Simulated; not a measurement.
# Pt4Sb4Fe4, PBE: a self-consistent calculation at fixed positions

Program: an electronic-structure code (development build), plane waves with its own PAW datasets. The cell is strained, with displaced atoms. It was generated, and needn't be a real material.

## Input

Lengths are in Å, energies in eV and positions fractional. Keys for the starting density, mixing and convergence are left out.

```yaml
crystal:
  lattice:
    - [6.448921, 0.020772, 0.011469]
    - [0.020772, 6.503126, 0.052852]
    - [0.011469, 0.052852, 6.559216]
  atoms:
    - { symbol: Pt, position: [0.999348, 0.989783, 0.021709] }
    - { symbol: Pt, position: [0.503237, 0.999442, 0.47825] }
    - { symbol: Pt, position: [0.509117, 0.454746, 0.99896] }
    - { symbol: Pt, position: [0.996313, 0.512665, 0.488984] }
    - { symbol: Sb, position: [0.359943, 0.3737, 0.415149] }
    - { symbol: Sb, position: [0.136439, 0.625371, 0.916817] }
    - { symbol: Sb, position: [0.883477, 0.138275, 0.636425] }
    - { symbol: Sb, position: [0.611832, 0.845201, 0.122655] }
    - { symbol: Fe, position: [0.635395, 0.654447, 0.604163] }
    - { symbol: Fe, position: [0.891194, 0.362989, 0.091324] }
    - { symbol: Fe, position: [0.10889, 0.890555, 0.354919] }
    - { symbol: Fe, position: [0.384338, 0.077522, 0.874625] }
kpoints:
  mp_grid: { grid: [3, 3, 3], shift: [0.0, 0.5, 0.5] }
magnetization:
  spin_polarized: false
scf:
  occupations: { method: fermi_dirac }
  lower_state_search: "off"
hamiltonian:
  pseudopotentials: { kind: paw }
  xc: pbe
basis:
  ecutwfc: 420
```

## Result

- Free energy: -93943.4412 eV per cell, -7828.6201 eV per atom (its zero depends on the PAW datasets)
- Energy extrapolated to zero smearing: -93942.9471 eV per cell
- Valence electrons: 196
- k-points at the start of the run: 14
- Spin: not polarised

Electrons near each atom are the smooth valence density's integral over a sphere (radii in Å: Pt 1.40, Sb 1.40, Fe 1.40). The spheres may overlap, only waves up to 11 Å⁻¹ are summed, and the values aren't ionic charges.

| Atom | Electrons |
|---|---|
| Pt 1 | 17.06 |
| Pt 2 | 16.99 |
| Pt 3 | 16.86 |
| Pt 4 | 16.93 |
| Sb 5 | 13.04 |
| Sb 6 | 13.04 |
| Sb 7 | 12.96 |
| Sb 8 | 13.05 |
| Fe 9 | 15.19 |
| Fe 10 | 15.28 |
| Fe 11 | 15.31 |
| Fe 12 | 15.18 |

Long-wave Fourier components of the smooth valence density, as its integral over the cell times exp(-iG·r), in electrons:

| h k l | d, Å | Re | Im |
|---|---|---|---|
| 0 0 1 | 6.559 | 2.98 | -4.98 |
| 0 1 0 | 6.502 | 4.52 | 2.05 |
| 1 0 0 | 6.449 | 2.09 | 0.20 |
| 0 1 1 | 4.655 | 5.07 | -6.42 |
| 1 0 1 | 4.606 | 0.39 | -9.06 |
| 1 1 0 | 4.593 | -3.77 | -6.40 |
| 1 0 -1 | 4.590 | 5.75 | 6.34 |
| 0 1 -1 | 4.581 | -3.31 | -3.42 |
| 1 -1 0 | 4.564 | -1.94 | -4.09 |
| 1 1 1 | 3.787 | 26.6 | -5.05 |
| 1 -1 -1 | 3.762 | 10.2 | -2.56 |
| 1 1 -1 | 3.738 | 22.0 | 2.68 |
| 1 -1 1 | 3.731 | 6.47 | -4.84 |
| 0 0 2 | 3.279 | 59.3 | 0.56 |

This state isn't known to be the ground state.
